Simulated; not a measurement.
# Sm2Sb2As2, a composed functional: a self-consistent calculation at fixed positions

Program: an electronic-structure code (development build), plane waves with its own PAW datasets. The cell is a known structure type with other elements put in, at an estimated volume. It was generated, and needn't be a real material.

## Input

Lengths are in Å, energies in eV and positions fractional. Keys for the starting density, mixing and convergence are left out.

```yaml
crystal:
  lattice:
    - [4.32143334, 0.0, 0.0]
    - [0.0, 4.32143334, 0.0]
    - [0.0, 0.0, 8.80835579]
  atoms:
    - { symbol: Sm, position: [0.0, 0.5, 0.295] }
    - { symbol: Sm, position: [0.5, 0.0, 0.705] }
    - { symbol: Sb, position: [0.0, 0.0, 0.0] }
    - { symbol: Sb, position: [0.5, 0.5, 0.0] }
    - { symbol: As, position: [0.0, 0.5, 0.641] }
    - { symbol: As, position: [0.5, 0.0, 0.359] }
kpoints:
  mp_grid: { grid: [4, 4, 2], shift: [0.0, 0.0, 0.5] }
magnetization:
  spin_polarized: false
scf:
  occupations: { method: fermi_dirac }
  lower_state_search: "off"
hamiltonian:
  pseudopotentials: { kind: paw }
  xc: { exchange: { b88: 0.76, rpw86: 0.24 }, correlation: pbe }
basis:
  ecutwfc: 420
```

## Result

- Free energy: -39325.6675 eV per cell, -6554.2779 eV per atom (its zero depends on the PAW datasets)
- Energy extrapolated to zero smearing: -39324.9384 eV per cell
- Valence electrons: 92
- k-points at the start of the run: 6
- Spin: not polarised

Electrons near each atom are the smooth valence density's integral over a sphere (radii in Å: Sm 1.40, Sb 1.40, As 1.40). The spheres may overlap, only waves up to 11 Å⁻¹ are summed, and the values aren't ionic charges.

| Atom | Electrons |
|---|---|
| Sm 1 | 13.65 |
| Sm 2 | 13.65 |
| Sb 3 | 13.09 |
| Sb 4 | 13.09 |
| As 5 | 13.93 |
| As 6 | 13.93 |

Long-wave Fourier components of the smooth valence density, as its integral over the cell times exp(-iG·r), in electrons:

| h k l | d, Å | Re | Im |
|---|---|---|---|
| 0 0 1 | 8.808 | 1.64 | 0.00 |
| 0 0 2 | 4.404 | -1.68 | 0.00 |
| 0 1 1 | 3.880 | 0.00 | 2.41 |
| 0 1 -1 | 3.880 | 0.00 | -2.41 |
| 1 0 1 | 3.880 | 0.00 | -2.41 |
| 1 0 -1 | 3.880 | 0.00 | 2.41 |
| 0 1 2 | 3.085 | 0.00 | 10.7 |
| 0 1 -2 | 3.085 | 0.00 | -10.7 |
| 1 0 2 | 3.085 | 0.00 | -10.7 |
| 1 0 -2 | 3.085 | 0.00 | 10.7 |
| 1 1 0 | 3.056 | -19.8 | 0.00 |
| 1 -1 0 | 3.056 | -19.8 | 0.00 |
| 0 0 3 | 2.936 | 47.4 | 0.00 |
| 1 1 1 | 2.887 | 34.2 | 0.00 |

This state isn't known to be the ground state.
